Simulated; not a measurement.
# C6N2Br2, a composed functional: a self-consistent calculation at fixed positions

Program: an electronic-structure code (development build), plane waves with its own PAW datasets. The cell is a slab in vacuum. It was generated, and needn't be a real material.

## Input

Lengths are in Å, energies in eV and positions fractional. Keys for the starting density, mixing and convergence are left out.

```yaml
crystal:
  lattice:
    - [6.12938, 0.0, 0.0]
    - [-0.782138, 5.176875, 0.0]
    - [0.0, 0.0, 20.23135718]
  atoms:
    - { symbol: C, position: [0.742916, 0.034598, 0.42207143] }
    - { symbol: C, position: [0.271249, 0.988585, 0.57869887] }
    - { symbol: C, position: [0.881771, 0.900501, 0.42122972] }
    - { symbol: C, position: [0.128982, 0.120782, 0.57986012] }
    - { symbol: C, position: [0.036463, 0.72296, 0.42258823] }
    - { symbol: C, position: [0.972475, 0.293589, 0.57864621] }
    - { symbol: "N", position: [0.185182, 0.58616, 0.42219193] }
    - { symbol: "N", position: [0.833511, 0.448711, 0.57814369] }
    - { symbol: Br, position: [0.530741, 0.245618, 0.42013988] }
    - { symbol: Br, position: [0.484232, 0.771144, 0.57813119] }
kpoints:
  mp_grid: { grid: [3, 4, 1], shift: [0.0, 0.5, 0.0] }
magnetization:
  spin_polarized: false
scf:
  occupations: { method: fermi_dirac }
  lower_state_search: "off"
hamiltonian:
  pseudopotentials: { kind: paw }
  xc: { exchange: r2scan, correlation: pbe }
efield:
  axis: 3
  dipole_correction: true
basis:
  ecutwfc: 500
```

## Result

- Free energy: -7855.3062 eV per cell, -785.5306 eV per atom (its zero depends on the PAW datasets)
- Energy extrapolated to zero smearing: -7855.3062 eV per cell
- Valence electrons: 48
- k-points at the start of the run: 6
- Spin: not polarised

Electrons near each atom are the smooth valence density's integral over a sphere (radii in Å: C 1.06, N 1.02, Br 1.40). The spheres may overlap, only waves up to 11 Å⁻¹ are summed, and the values aren't ionic charges.

| Atom | Electrons |
|---|---|
| C 1 | 4.46 |
| C 2 | 4.39 |
| C 3 | 4.72 |
| C 4 | 4.70 |
| C 5 | 4.60 |
| C 6 | 4.54 |
| N 7 | 5.06 |
| N 8 | 5.01 |
| Br 9 | 6.21 |
| Br 10 | 6.17 |

Long-wave Fourier components of the smooth valence density, as the integral over the cell of the density times exp(-iG·r), in electrons:

| h k l | d, Å | Re | Im |
|---|---|---|---|
| 0 0 1 | 20.231 | -41.7 | 0.01 |
| 0 0 2 | 10.116 | 24.9 | -0.01 |
| 0 0 3 | 6.744 | -3.80 | 0.00 |
| 1 0 0 | 6.061 | 4.10 | -0.05 |
| 1 0 1 | 5.806 | -1.89 | 0.13 |
| 1 0 -1 | 5.806 | -5.46 | -0.03 |
| 1 0 2 | 5.199 | -0.51 | -0.12 |
| 1 0 -2 | 5.199 | 5.34 | 0.07 |
| 0 1 0 | 5.177 | 2.93 | 0.10 |
| 0 0 4 | 5.058 | -14.9 | 0.04 |
| 0 1 1 | 5.015 | -1.10 | -0.32 |
| 0 1 -1 | 5.015 | -3.91 | 0.04 |
| 0 1 2 | 4.608 | -1.20 | 0.54 |
| 0 1 -2 | 4.608 | 4.02 | -0.11 |

This state isn't known to be the ground state.
